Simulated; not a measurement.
# INa3Mg2Pb2, a composed functional: a self-consistent calculation at fixed positions

Program: an electronic-structure code (development build), plane waves with its own PAW datasets. The cell is a crystal's, with a point defect. It was generated, and needn't be a real material.

## Input

Lengths are in Å, energies in eV and positions fractional. Keys for the starting density, mixing and convergence are left out.

```yaml
crystal:
  lattice:
    - [5.378597, -0.086013, 0.035531]
    - [-2.763788, 4.688401, -0.104816]
    - [0.070722, -0.200071, 10.420827]
  atoms:
    - { symbol: I, position: [0.343364, 0.667322, 0.57752] }
    - { symbol: Na, position: [0.674637, 0.337903, 0.083049] }
    - { symbol: Na, position: [0.319422, 0.663116, 0.920828] }
    - { symbol: Na, position: [0.663872, 0.33257, 0.424217] }
    - { symbol: Mg, position: [0.993952, 0.002507, 0.248989] }
    - { symbol: Mg, position: [0.991961, 0.001019, 0.753273] }
    - { symbol: Pb, position: [0.326705, 0.652998, 0.248238] }
    - { symbol: Pb, position: [0.66965, 0.336378, 0.751861] }
kpoints:
  mp_grid: { grid: [4, 4, 2], shift: [0.5, 0.5, 0.5] }
magnetization:
  spin_polarized: false
scf:
  occupations: { method: fermi_dirac, width: 0.0345 }
  lower_state_search: "off"
hamiltonian:
  pseudopotentials: { kind: paw }
  xc: { exchange: r2scan, correlation: pbe }
basis:
  ecutwfc: 500
```

## Result

- Free energy: -39685.3184 eV per cell, -4960.6648 eV per atom (its zero depends on the PAW datasets)
- Energy extrapolated to zero smearing: -39685.3075 eV per cell
- Valence electrons: 92
- k-points at the start of the run: 16
- Spin: not polarised

Electrons near each atom are the smooth valence density's integral over a sphere (radii in Å: I 1.40, Na 1.40, Mg 1.40, Pb 1.40). The spheres may overlap, only waves up to 11 Å⁻¹ are summed, and the values aren't ionic charges.

| Atom | Electrons |
|---|---|
| I 1 | 15.07 |
| Na 2 | 8.20 |
| Na 3 | 8.20 |
| Na 4 | 8.16 |
| Mg 5 | 8.70 |
| Mg 6 | 8.70 |
| Pb 7 | 12.04 |
| Pb 8 | 12.03 |

Long-wave Fourier components of the smooth valence density, as its integral over the cell times exp(-iG·r), in electrons:

| h k l | d, Å | Re | Im |
|---|---|---|---|
| 0 0 1 | 10.415 | -6.29 | 3.48 |
| 0 0 2 | 5.207 | -18.9 | -5.11 |
| 1 -1 0 | 4.717 | -11.7 | 6.39 |
| 0 1 0 | 4.641 | -13.4 | 4.52 |
| 1 0 0 | 4.590 | -11.5 | -4.15 |
| 1 -1 1 | 4.346 | 4.74 | -6.02 |
| 0 1 -1 | 4.300 | -0.15 | -3.51 |
| 1 -1 -1 | 4.249 | -1.60 | -3.02 |
| 1 0 -1 | 4.212 | 7.38 | 5.17 |
| 1 0 1 | 4.188 | 0.90 | 2.06 |
| 0 1 1 | 4.181 | 4.55 | -4.59 |
| 1 -1 2 | 3.550 | -11.8 | 2.94 |
| 0 1 -2 | 3.531 | -18.0 | 0.52 |
| 0 0 3 | 3.471 | -3.04 | 4.54 |

This state isn't known to be the ground state.
